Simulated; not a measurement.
# SO2Au2, r2SCAN: a self-consistent calculation at fixed positions

Program: an electronic-structure code (development build), plane waves with its own PAW datasets. The cell is a known structure type with other elements put in, at an estimated volume. It was generated, and needn't be a real material.

## Input

Lengths are in Å, energies in eV and positions fractional. Keys for the starting density, mixing and convergence are left out.

```yaml
crystal:
  lattice:
    - [1.781107, 3.084965, 0.0]
    - [-1.781107, 3.084965, 0.0]
    - [0.0, 0.0, 6.14563]
  atoms:
    - { symbol: S, position: [0.0, 0.0, 0.0] }
    - { symbol: O, position: [0.3333, 0.3334, 0.64] }
    - { symbol: O, position: [0.6667, 0.6666, 0.36] }
    - { symbol: Au, position: [0.3333, 0.3334, 0.29] }
    - { symbol: Au, position: [0.6667, 0.6666, 0.71] }
kpoints:
  mp_grid: { grid: [6, 6, 3], shift: [0.0, 0.0, 0.5] }
magnetization:
  spin_polarized: false
scf:
  occupations: { method: gaussian, width: 0.1694 }
  lower_state_search: "off"
hamiltonian:
  pseudopotentials: { kind: paw }
  xc: r2scan
basis:
  ecutwfc: 500
```

## Result

- Free energy: -28361.8002 eV per cell, -5672.3600 eV per atom (its zero depends on the PAW datasets)
- Energy extrapolated to zero smearing: -28361.7755 eV per cell
- Valence electrons: 56
- k-points at the start of the run: 34
- Spin: not polarised

Electrons near each atom are the smooth valence density's integral over a sphere (radii in Å: S 1.32, O 0.95, Au 1.40). The spheres may overlap, only waves up to 11 Å⁻¹ are summed, and the values aren't ionic charges.

| Atom | Electrons |
|---|---|
| S 1 | 5.11 |
| O 2 | 5.67 |
| O 3 | 5.67 |
| Au 4 | 17.99 |
| Au 5 | 17.99 |

Long-wave Fourier components of the smooth valence density, as its integral over the cell times exp(-iG·r), in electrons:

| h k l | d, Å | Re | Im |
|---|---|---|---|
| 0 0 1 | 6.146 | -10.5 | 0.00 |
| 0 1 0 | 3.085 | -13.8 | 0.00 |
| 1 0 0 | 3.085 | -13.8 | 0.00 |
| 1 1 0 | 3.085 | -13.8 | 0.00 |
| 0 0 2 | 3.073 | -19.9 | 0.00 |
| 0 1 1 | 2.757 | -5.09 | 0.00 |
| 0 1 -1 | 2.757 | 20.0 | 0.00 |
| 1 0 1 | 2.757 | -5.10 | 0.00 |
| 1 0 -1 | 2.757 | 20.0 | 0.00 |
| 1 1 1 | 2.757 | 20.0 | 0.00 |
| 1 1 -1 | 2.757 | -5.10 | 0.00 |
| 0 1 2 | 2.177 | 9.89 | 0.00 |
| 0 1 -2 | 2.177 | 7.74 | 0.00 |
| 1 0 2 | 2.177 | 9.88 | 0.00 |

This state isn't known to be the ground state.
